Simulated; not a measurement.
# Ag2Ga2Se4S, a composed functional: a self-consistent calculation at fixed positions

Program: an electronic-structure code (development build), plane waves with its own PAW datasets. The cell is a crystal's, with a point defect. It was generated, and needn't be a real material.

## Input

Lengths are in Å, energies in eV and positions fractional. Keys for the starting density, mixing and convergence are left out.

```yaml
crystal:
  lattice:
    - [-0.001879, 6.211344, -0.011663]
    - [6.206934, -0.001879, 0.00225]
    - [3.100478, 3.115355, -5.650301]
  atoms:
    - { symbol: Ag, position: [0.990979, 0.992834, 0.002819] }
    - { symbol: Ag, position: [0.783152, 0.250853, 0.483514] }
    - { symbol: Ga, position: [0.493554, 0.515873, 0.007576] }
    - { symbol: Ga, position: [0.229786, 0.725494, 0.490087] }
    - { symbol: Se, position: [0.36474, 0.389439, 0.73826] }
    - { symbol: Se, position: [0.587489, 0.121299, 0.26557] }
    - { symbol: Se, position: [0.846608, 0.868269, 0.76721] }
    - { symbol: Se, position: [0.131611, 0.635764, 0.240138] }
    - { symbol: S, position: [0.783147, 0.772061, 0.484428] }
kpoints:
  mp_grid: { grid: [4, 4, 3], shift: [0.5, 0.5, 0.0] }
magnetization:
  spin_polarized: false
scf:
  occupations: { method: fermi_dirac }
  lower_state_search: "off"
hamiltonian:
  pseudopotentials: { kind: paw }
  xc: { exchange: rpbe, correlation: pbe }
total_charge: 2
basis:
  ecutwfc: 420
```

## Result

- Free energy: -45596.3158 eV per cell, -5066.2573 eV per atom (its zero depends on the PAW datasets)
- Energy extrapolated to zero smearing: -45596.2522 eV per cell
- Valence electrons: 132
- k-points at the start of the run: 24
- Spin: not polarised

Electrons near each atom are the smooth valence density's integral over a sphere (radii in Å: Ag 1.40, Ga 1.40, Se 1.40, S 1.32). The spheres may overlap, only waves up to 11 Å⁻¹ are summed, and the values aren't ionic charges.

| Atom | Electrons |
|---|---|
| Ag 1 | 17.96 |
| Ag 2 | 17.97 |
| Ga 3 | 11.82 |
| Ga 4 | 11.81 |
| Se 5 | 14.81 |
| Se 6 | 14.83 |
| Se 7 | 14.94 |
| Se 8 | 15.06 |
| S 9 | 5.06 |

Long-wave Fourier components of the smooth valence density, as its integral over the cell times exp(-iG·r), in electrons:

| h k l | d, Å | Re | Im |
|---|---|---|---|
| 0 0 1 | 5.646 | -4.57 | -3.75 |
| 1 0 1 | 5.451 | 0.29 | -7.41 |
| 0 1 0 | 5.441 | 3.74 | 3.08 |
| 0 1 1 | 5.438 | 5.81 | 4.14 |
| 1 0 0 | 5.434 | 7.24 | 7.89 |
| 1 -1 0 | 4.392 | 4.07 | 5.48 |
| 1 1 1 | 4.389 | 4.33 | -3.28 |
| 1 -1 1 | 3.472 | 38.3 | 46.4 |
| 1 1 2 | 3.469 | 45.3 | -43.5 |
| 1 1 0 | 3.462 | 39.2 | 48.0 |
| 1 -1 -1 | 3.461 | 49.9 | -48.4 |
| 1 0 2 | 3.224 | 3.80 | 9.36 |
| 0 1 -1 | 3.219 | 6.10 | 7.04 |
| 0 1 2 | 3.217 | 4.17 | 4.26 |

This state isn't known to be the ground state.
